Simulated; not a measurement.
# Pb2Ti2O6, r2SCAN +U: a self-consistent calculation at fixed positions

Program: an electronic-structure code (development build), plane waves with its own PAW datasets. The cell matches entry 2107531 of the Crystallography Open Database, at 1.012 times its volume per atom.

## Input

Lengths are in Å, energies in eV and positions fractional. Keys for the starting density, mixing and convergence are left out.

```yaml
crystal:
  lattice:
    - [3.97968139, 0.0, 3.97968139]
    - [0.0, 3.97968139, 0.0]
    - [3.97968139, 0.0, -3.97968139]
  atoms:
    - { symbol: Pb, position: [0.0, 0.0, 0.0] }
    - { symbol: Pb, position: [0.5, 0.0, 0.5] }
    - { symbol: Ti, position: [0.0, 0.5, 0.5] }
    - { symbol: Ti, position: [0.5, 0.5, 0.0] }
    - { symbol: O, position: [0.25, 0.5, 0.75] }
    - { symbol: O, position: [0.75, 0.5, 0.25] }
    - { symbol: O, position: [0.0, 0.0, 0.5] }
    - { symbol: O, position: [0.5, 0.0, 0.0] }
    - { symbol: O, position: [0.25, 0.5, 0.25] }
    - { symbol: O, position: [0.75, 0.5, 0.75] }
kpoints:
  mp_grid: { grid: [3, 5, 3], shift: [0.5, 0.0, 0.5] }
magnetization:
  spin_polarized: true
scf:
  occupations: { method: fermi_dirac }
hamiltonian:
  pseudopotentials: { kind: paw }
  xc: r2scan
  hubbard: { projectors: atomic, sites: [{ species: Ti, l: d, u_eff: 2.11 }] }
basis:
  ecutwfc: 500
```

## Result

- Free energy: -32266.6979 eV per cell, -3226.6698 eV per atom (its zero depends on the PAW datasets)
- Energy extrapolated to zero smearing: -32266.6979 eV per cell
- Valence electrons: 88
- k-points at the start of the run: 9
- Spin: collinear, with every site's spin moment under 0.01 μB

Electrons near each atom are the smooth valence density's integral over a sphere (radii in Å: Pb 1.40, Ti 1.40, O 0.95). The spheres may overlap, only waves up to 11 Å⁻¹ are summed, and the values aren't ionic charges.

| Atom | Electrons |
|---|---|
| Pb 1 | 11.75 |
| Pb 2 | 11.75 |
| Ti 3 | 11.64 |
| Ti 4 | 11.64 |
| O 5 | 5.72 |
| O 6 | 5.72 |
| O 7 | 5.72 |
| O 8 | 5.72 |
| O 9 | 5.72 |
| O 10 | 5.72 |

Long-wave Fourier components of the smooth valence density, as its integral over the cell times exp(-iG·r), in electrons:

| h k l | d, Å | Re | Im |
|---|---|---|---|
| 0 1 0 | 3.980 | -8.65 | 0.00 |
| 1 0 1 | 3.980 | -8.66 | 0.00 |
| 1 0 -1 | 3.980 | -8.66 | 0.00 |
| 0 0 2 | 2.814 | 18.7 | 0.00 |
| 1 1 1 | 2.814 | 18.7 | 0.00 |
| 1 1 -1 | 2.814 | 18.7 | 0.00 |
| 1 -1 1 | 2.814 | 18.7 | 0.00 |
| 1 -1 -1 | 2.814 | 18.7 | 0.00 |
| 2 0 0 | 2.814 | 18.7 | 0.00 |
| 0 1 2 | 2.298 | 21.4 | 0.00 |
| 0 1 -2 | 2.298 | 21.4 | 0.00 |
| 2 1 0 | 2.298 | 21.4 | 0.00 |
| 2 -1 0 | 2.298 | 21.4 | 0.00 |
| 0 2 0 | 1.990 | 36.1 | 0.00 |

This state isn't known to be the ground state.
